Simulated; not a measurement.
# AgLaO2, a composed functional: a self-consistent calculation at fixed positions

Program: an electronic-structure code (development build), plane waves with its own PAW datasets. The cell is a known structure type with other elements put in, at an estimated volume. It was generated, and needn't be a real material.

## Input

Lengths are in Å, energies in eV and positions fractional. Keys for the starting density, mixing and convergence are left out.

```yaml
crystal:
  lattice:
    - [3.570648, 0.0, 0.0]
    - [-1.785324, 3.092275, 0.0]
    - [-1.785324, 1.030755, 6.428999]
  atoms:
    - { symbol: Ag, position: [0.0, 0.0, 0.0] }
    - { symbol: La, position: [0.5, 0.5, 0.5] }
    - { symbol: O, position: [0.1091, 0.8909, 0.3273] }
    - { symbol: O, position: [0.8909, 0.1091, 0.6727] }
kpoints:
  mp_grid: { grid: [4, 4, 2], shift: [0, 0, 0] }
magnetization:
  spin_polarized: false
scf:
  occupations: { method: fermi_dirac }
hamiltonian:
  pseudopotentials: { kind: paw }
  xc:
    exchange: pbe
    correlation: pbe
    exx: { coeff: 0.48, omega: 0.123 }
basis:
  ecutwfc: 420
```

## Result

The hybrid ran on the mesh above. Its free energy and density were then corrected to a 6×6×3 mesh, by adding the change that a PBE run showed between the two meshes.

- Free energy: -14993.5677 eV per cell, -3748.3919 eV per atom (its zero depends on the PAW datasets)
- Valence electrons: 42
- k-points at the start of the run: 14
- Spin: not polarised

Electrons near each atom are the smooth valence density's integral over a sphere (radii in Å: Ag 1.40, La 1.40, O 0.95). The spheres may overlap, only waves up to 11 Å⁻¹ are summed, and the values aren't ionic charges.

| Atom | Electrons |
|---|---|
| Ag 1 | 18.07 |
| La 2 | 8.37 |
| O 3 | 5.79 |
| O 4 | 5.79 |

Long-wave Fourier components of the smooth valence density, as its integral over the cell times exp(-iG·r), in electrons:

| h k l | d, Å | Re | Im |
|---|---|---|---|
| 0 0 1 | 6.429 | 3.27 | 0.00 |
| 0 0 2 | 3.215 | 12.5 | 0.00 |
| 0 1 0 | 3.053 | 15.9 | 0.00 |
| 1 0 0 | 3.053 | 15.9 | 0.00 |
| 1 -1 -1 | 3.053 | 15.9 | 0.00 |
| 0 1 1 | 2.945 | 18.2 | 0.00 |
| 1 0 -1 | 2.945 | 18.2 | 0.00 |
| 1 -1 0 | 2.945 | 18.2 | 0.00 |
| 0 1 -1 | 2.603 | 6.84 | 0.00 |
| 1 0 1 | 2.603 | 6.84 | 0.00 |
| 1 -1 -2 | 2.603 | 6.83 | 0.00 |
| 0 1 2 | 2.413 | 0.52 | 0.00 |
| 1 0 -2 | 2.413 | 0.52 | 0.00 |
| 1 -1 1 | 2.413 | 0.52 | 0.00 |

This state isn't known to be the ground state.
